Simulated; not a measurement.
# LiBO4Zn, a composed functional: a self-consistent calculation at fixed positions

Program: an electronic-structure code (development build), plane waves with its own PAW datasets. The cell is a crystal's, with a point defect. It was generated, and needn't be a real material.

## Input

Lengths are in Å, energies in eV and positions fractional. Keys for the starting density, mixing and convergence are left out.

```yaml
crystal:
  lattice:
    - [-0.006608, 4.376195, 0.108826]
    - [4.402593, -0.006608, -0.024049]
    - [2.216605, 2.100569, -3.335291]
  atoms:
    - { symbol: Li, position: [0.511621, 0.52118, 0.978705] }
    - { symbol: B, position: [0.72093, 0.233575, 0.505318] }
    - { symbol: O, position: [0.283562, 0.379907, 0.76813] }
    - { symbol: O, position: [0.580244, 0.039556, 0.262687] }
    - { symbol: O, position: [0.007128, 0.905153, 0.696306] }
    - { symbol: O, position: [0.127531, 0.726379, 0.267962] }
    - { symbol: Zn, position: [0.015303, 0.018048, 0.989355] }
kpoints:
  mp_grid: { grid: [5, 5, 5], shift: [0.5, 0.5, 0.5] }
magnetization:
  spin_polarized: false
scf:
  occupations: { method: gaussian, width: 0.1106 }
  lower_state_search: "off"
hamiltonian:
  pseudopotentials: { kind: paw }
  xc: { exchange: slater, correlation: pbe }
total_charge: 1
basis:
  ecutwfc: 420
```

## Result

- Free energy: -5740.2778 eV per cell, -820.0397 eV per atom (its zero depends on the PAW datasets)
- Energy extrapolated to zero smearing: -5740.2625 eV per cell
- Valence electrons: 41
- k-points at the start of the run: 63
- Spin: not polarised

Electrons near each atom are the smooth valence density's integral over a sphere (radii in Å: Li 1.40, B 1.15, O 0.95, Zn 1.40). The spheres may overlap, only waves up to 11 Å⁻¹ are summed, and the values aren't ionic charges.

| Atom | Electrons |
|---|---|
| Li 1 | 3.32 |
| B 2 | 1.87 |
| O 3 | 5.60 |
| O 4 | 5.37 |
| O 5 | 5.44 |
| O 6 | 5.51 |
| Zn 7 | 15.50 |

Long-wave Fourier components of the smooth valence density, as its integral over the cell times exp(-iG·r), in electrons:

| h k l | d, Å | Re | Im |
|---|---|---|---|
| 1 0 0 | 3.756 | 9.71 | -5.46 |
| 0 1 1 | 3.706 | 9.20 | -4.48 |
| 0 1 0 | 3.669 | 11.5 | 0.84 |
| 1 0 1 | 3.589 | 9.13 | 2.39 |
| 0 0 1 | 3.374 | 7.58 | 0.65 |
| 1 -1 0 | 3.106 | 8.61 | -1.39 |
| 1 1 1 | 3.098 | 8.24 | -0.75 |
| 1 -1 -1 | 2.336 | 10.3 | -11.1 |
| 1 1 0 | 2.314 | 9.64 | 8.30 |
| 1 1 2 | 2.251 | 8.23 | -11.5 |
| 1 -1 1 | 2.238 | 7.70 | 13.0 |
| 0 2 1 | 2.201 | -0.21 | 0.05 |
| 2 0 1 | 2.186 | 0.09 | -1.43 |
| 1 0 -1 | 2.042 | 1.42 | -4.03 |

This state isn't known to be the ground state.
